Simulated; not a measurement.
# RhLiO2, r2SCAN: a self-consistent calculation at fixed positions

Program: an electronic-structure code (development build), plane waves with its own PAW datasets. The cell matches entry 1008161 of the Crystallography Open Database, at 0.991 times its volume per atom.

## Input

Lengths are in Å, energies in eV and positions fractional. Keys for the starting density, mixing and convergence are left out.

```yaml
crystal:
  lattice:
    - [1.50548826, 0.86919514, 4.75242763]
    - [-1.50548826, 0.86919514, 4.75242763]
    - [0.0, -1.73839028, 4.75242763]
  atoms:
    - { symbol: Rh, position: [0.0, 0.0, 0.0] }
    - { symbol: Li, position: [0.5, 0.5, 0.5] }
    - { symbol: O, position: [0.25, 0.25, 0.25] }
    - { symbol: O, position: [0.75, 0.75, 0.75] }
kpoints:
  mp_grid: { grid: [7, 7, 7], shift: [0.0, 0.0, 0.0] }
magnetization:
  spin_polarized: false
scf:
  occupations: { method: gaussian, width: 0.0327 }
  lower_state_search: "off"
hamiltonian:
  pseudopotentials: { kind: paw }
  xc: r2scan
basis:
  ecutwfc: 500
```

## Result

- Free energy: -7757.9437 eV per cell, -1939.4859 eV per atom (its zero depends on the PAW datasets)
- Energy extrapolated to zero smearing: -7757.9437 eV per cell
- Valence electrons: 32
- k-points at the start of the run: 44
- Spin: not polarised

Electrons near each atom are the smooth valence density's integral over a sphere (radii in Å: Rh 1.40, Li 1.40, O 0.95). The spheres may overlap, only waves up to 11 Å⁻¹ are summed, and the values aren't ionic charges.

| Atom | Electrons |
|---|---|
| Rh 1 | 16.44 |
| Li 2 | 3.35 |
| O 3 | 5.69 |
| O 4 | 5.69 |

Long-wave Fourier components of the smooth valence density, as its integral over the cell times exp(-iG·r), in electrons:

| h k l | d, Å | Re | Im |
|---|---|---|---|
| 1 1 1 | 4.752 | 11.4 | 0.00 |
| 0 0 1 | 2.565 | 7.50 | 0.00 |
| 0 1 0 | 2.565 | 7.50 | 0.00 |
| 1 0 0 | 2.565 | 7.50 | 0.00 |
| 1 1 0 | 2.449 | 2.81 | 0.00 |
| 0 1 1 | 2.449 | 2.81 | 0.00 |
| 1 0 1 | 2.449 | 2.81 | 0.00 |
| 2 2 2 | 2.376 | 2.77 | 0.00 |
| 1 1 2 | 2.104 | 15.1 | 0.00 |
| 1 2 1 | 2.104 | 15.1 | 0.00 |
| 2 1 1 | 2.104 | 15.1 | 0.00 |
| 1 2 2 | 1.924 | 4.93 | 0.00 |
| 2 2 1 | 1.924 | 4.93 | 0.00 |
| 2 1 2 | 1.924 | 4.93 | 0.00 |

This state isn't known to be the ground state.
